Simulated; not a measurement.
# K2In2F8, r2SCAN: a self-consistent calculation at fixed positions

Program: an electronic-structure code (development build), plane waves with its own PAW datasets. The cell is a known structure type with other elements put in, then strained and with its atoms displaced. It was generated, and needn't be a real material.

## Input

Lengths are in Å, energies in eV and positions fractional. Keys for the starting density, mixing and convergence are left out.

```yaml
crystal:
  lattice:
    - [5.36996, -0.000161, -0.000449]
    - [-0.000161, 5.370405, -0.000506]
    - [-0.000548, -0.000618, 6.557068]
  atoms:
    - { symbol: K, position: [0.970587, 0.485473, 0.476794] }
    - { symbol: K, position: [0.510351, 0.014414, 0.483746] }
    - { symbol: In, position: [0.993633, 0.016153, 0.997903] }
    - { symbol: In, position: [0.477446, 0.48659, 0.993833] }
    - { symbol: F, position: [0.006765, 0.028745, 0.278344] }
    - { symbol: F, position: [0.491752, 0.489113, 0.677077] }
    - { symbol: F, position: [0.002924, 0.010169, 0.730463] }
    - { symbol: F, position: [0.505907, 0.4782, 0.299026] }
    - { symbol: F, position: [0.251748, 0.774304, 0.005682] }
    - { symbol: F, position: [0.191818, 0.311375, 0.992334] }
    - { symbol: F, position: [0.732219, 0.2259, 0.981388] }
    - { symbol: F, position: [0.799422, 0.682997, 0.017246] }
kpoints:
  mp_grid: { grid: [4, 4, 3], shift: [0.0, 0.0, 0.5] }
magnetization:
  spin_polarized: false
scf:
  occupations: { method: fermi_dirac }
  lower_state_search: "off"
hamiltonian:
  pseudopotentials: { kind: paw }
  xc: r2scan
basis:
  ecutwfc: 500
```

## Result

- Free energy: -20793.4203 eV per cell, -1732.7850 eV per atom (its zero depends on the PAW datasets)
- Energy extrapolated to zero smearing: -20793.4203 eV per cell
- Valence electrons: 100
- k-points at the start of the run: 26
- Spin: not polarised

Electrons near each atom are the smooth valence density's integral over a sphere (radii in Å: K 1.40, In 1.40, F 0.96). The spheres may overlap, only waves up to 11 Å⁻¹ are summed, and the values aren't ionic charges.

| Atom | Electrons |
|---|---|
| K 1 | 7.79 |
| K 2 | 7.78 |
| In 3 | 13.44 |
| In 4 | 12.44 |
| F 5 | 6.83 |
| F 6 | 6.73 |
| F 7 | 6.88 |
| F 8 | 6.76 |
| F 9 | 6.88 |
| F 10 | 6.95 |
| F 11 | 6.93 |
| F 12 | 6.81 |

Long-wave Fourier components of the smooth valence density, as the integral over the cell of the density times exp(-iG·r), in electrons:

| h k l | d, Å | Re | Im |
|---|---|---|---|
| 0 0 1 | 6.557 | 26.8 | -1.49 |
| 0 1 0 | 5.370 | -3.33 | -6.25 |
| 1 0 0 | 5.370 | 3.58 | 0.34 |
| 0 1 -1 | 4.155 | -0.82 | -0.61 |
| 1 0 -1 | 4.155 | 5.84 | -2.06 |
| 0 1 1 | 4.154 | 0.36 | 0.85 |
| 1 0 1 | 4.154 | 7.07 | -2.57 |
| 1 -1 0 | 3.797 | 26.9 | 0.43 |
| 1 1 0 | 3.797 | 29.9 | 0.24 |
| 1 1 -1 | 3.286 | 21.5 | -0.59 |
| 1 -1 1 | 3.286 | 16.6 | 2.79 |
| 1 -1 -1 | 3.286 | 18.9 | 1.03 |
| 1 1 1 | 3.286 | 18.7 | 4.13 |
| 0 0 2 | 3.279 | 30.0 | 3.09 |

This state isn't known to be the ground state.
